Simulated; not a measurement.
# Zr2Zn4, a composed functional: a self-consistent calculation at fixed positions

Program: an electronic-structure code (development build), plane waves with its own PAW datasets. The cell is a known structure type with other elements put in, at an estimated volume. It was generated, and needn't be a real material.

## Input

Lengths are in Å, energies in eV and positions fractional. Keys for the starting density, mixing and convergence are left out.

```yaml
crystal:
  lattice:
    - [0.0, 3.545222, 3.545222]
    - [3.545222, 0.0, 3.545222]
    - [3.545222, 3.545222, 0.0]
  atoms:
    - { symbol: Zr, position: [0.0, 0.0, 0.0] }
    - { symbol: Zr, position: [0.25, 0.25, 0.25] }
    - { symbol: Zn, position: [0.625, 0.625, 0.625] }
    - { symbol: Zn, position: [0.125, 0.625, 0.625] }
    - { symbol: Zn, position: [0.625, 0.625, 0.125] }
    - { symbol: Zn, position: [0.625, 0.125, 0.625] }
kpoints:
  mp_grid: { grid: [3, 3, 3], shift: [0, 0, 0] }
magnetization:
  spin_polarized: false
scf:
  occupations: { method: cold, width: 0.0329 }
hamiltonian:
  pseudopotentials: { kind: paw }
  xc: { preset: r2scan0, exx: 0.282 }
basis:
  ecutwfc: 500
```

## Result

The hybrid ran on the mesh above. Its free energy and density were then corrected to a 5×5×5 mesh, by adding the change that an r2SCAN run showed between the two meshes.

- Free energy: -21685.5143 eV per cell, -3614.2524 eV per atom (its zero depends on the PAW datasets)
- Valence electrons: 72
- k-points at the start of the run: 4
- Spin: not polarised

Electrons near each atom are the smooth valence density's integral over a sphere (radii in Å: Zr 1.40, Zn 1.40). The spheres may overlap, only waves up to 11 Å⁻¹ are summed, and the values aren't ionic charges.

| Atom | Electrons |
|---|---|
| Zr 1 | 9.96 |
| Zr 2 | 9.96 |
| Zn 3 | 11.81 |
| Zn 4 | 11.81 |
| Zn 5 | 11.81 |
| Zn 6 | 11.81 |

Long-wave Fourier components of the smooth valence density, as its integral over the cell times exp(-iG·r), in electrons:

| h k l | d, Å | Re | Im |
|---|---|---|---|
| 0 0 1 | 4.094 | -5.89 | 5.89 |
| 0 1 0 | 4.094 | -5.89 | 5.89 |
| 1 0 0 | 4.094 | -5.89 | 5.89 |
| 1 1 1 | 4.094 | -5.89 | -5.89 |
| 0 1 -1 | 2.507 | 9.10 | 0.00 |
| 1 0 -1 | 2.507 | 9.10 | 0.00 |
| 1 1 2 | 2.507 | 9.10 | 0.00 |
| 1 2 1 | 2.507 | 9.10 | 0.00 |
| 1 -1 0 | 2.507 | 9.10 | 0.00 |
| 2 1 1 | 2.507 | 9.10 | 0.00 |
| 0 1 2 | 2.138 | 13.1 | 13.1 |
| 0 2 1 | 2.138 | 13.1 | 13.1 |
| 1 0 2 | 2.138 | 13.1 | 13.1 |
| 1 1 -1 | 2.138 | 13.1 | -13.1 |

This state isn't known to be the ground state.
